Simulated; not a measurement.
# Se4Nb2Na2, PBE: a self-consistent calculation at fixed positions

Program: an electronic-structure code (development build), plane waves with its own PAW datasets. The cell is a slab in vacuum. It was generated, and needn't be a real material.

## Input

Lengths are in Å, energies in eV and positions fractional. Keys for the starting density, mixing and convergence are left out.

```yaml
crystal:
  lattice:
    - [3.481018, 0.0, 0.0]
    - [1.694497, -2.917136, 0.0]
    - [0.0, 0.0, 22.785401]
  atoms:
    - { symbol: Se, position: [0.363393, 0.244812, 0.141894] }
    - { symbol: Se, position: [0.666179, 0.644816, 0.478276] }
    - { symbol: Se, position: [0.309887, 0.3186, 0.298579] }
    - { symbol: Se, position: [0.619901, 0.613778, 0.625858] }
    - { symbol: Nb, position: [0.996065, 0.963856, 0.219424], spin: 1.0 }
    - { symbol: Nb, position: [0.010606, 0.928489, 0.552205], spin: 1.0 }
    - { symbol: Na, position: [0.944848, 0.021008, 0.043016] }
    - { symbol: Na, position: [0.938362, 0.012, 0.384229] }
kpoints:
  mp_grid: { grid: [6, 6, 1], shift: [0.0, 0.5, 0.0] }
magnetization:
  spin_polarized: true
scf:
  occupations: { method: fermi_dirac }
hamiltonian:
  pseudopotentials: { kind: paw }
  xc: pbe
basis:
  ecutwfc: 420
```

## Result

- Free energy: -33960.2060 eV per cell, -4245.0257 eV per atom (its zero depends on the PAW datasets)
- Energy extrapolated to zero smearing: -33960.1484 eV per cell
- Valence electrons: 108
- k-points at the start of the run: 18
- Spin: collinear, with every site's spin moment under 0.01 μB

Electrons near each atom are the smooth valence density's integral over a sphere (radii in Å: Se 1.40, Nb 1.40, Na 1.40). The spheres may overlap, only waves up to 11 Å⁻¹ are summed, and the values aren't ionic charges.

| Atom | Electrons |
|---|---|
| Se 1 | 15.16 |
| Se 2 | 15.26 |
| Se 3 | 15.19 |
| Se 4 | 15.13 |
| Nb 5 | 11.31 |
| Nb 6 | 11.46 |
| Na 7 | 8.26 |
| Na 8 | 8.40 |

Long-wave Fourier components of the smooth valence density, as the integral over the cell of the density times exp(-iG·r), in electrons:

| h k l | d, Å | Re | Im |
|---|---|---|---|
| 0 0 1 | 22.785 | -29.5 | -35.1 |
| 0 0 2 | 11.393 | 5.52 | -25.6 |
| 0 0 3 | 7.595 | -6.64 | 13.2 |
| 0 0 4 | 5.696 | -3.86 | -7.89 |
| 0 0 5 | 4.557 | -1.21 | -5.51 |
| 0 0 6 | 3.798 | 9.90 | 14.1 |
| 0 0 7 | 3.255 | -0.82 | -15.9 |
| 1 0 0 | 3.010 | 1.36 | 3.00 |
| 1 0 1 | 2.984 | -13.4 | -21.7 |
| 1 0 -1 | 2.984 | 21.5 | -10.2 |
| 1 1 0 | 2.969 | 6.57 | 1.41 |
| 1 1 1 | 2.944 | 18.5 | 21.9 |
| 1 1 -1 | 2.944 | -24.4 | 12.4 |
| 0 1 0 | 2.917 | 6.55 | -1.99 |

This state isn't known to be the ground state.
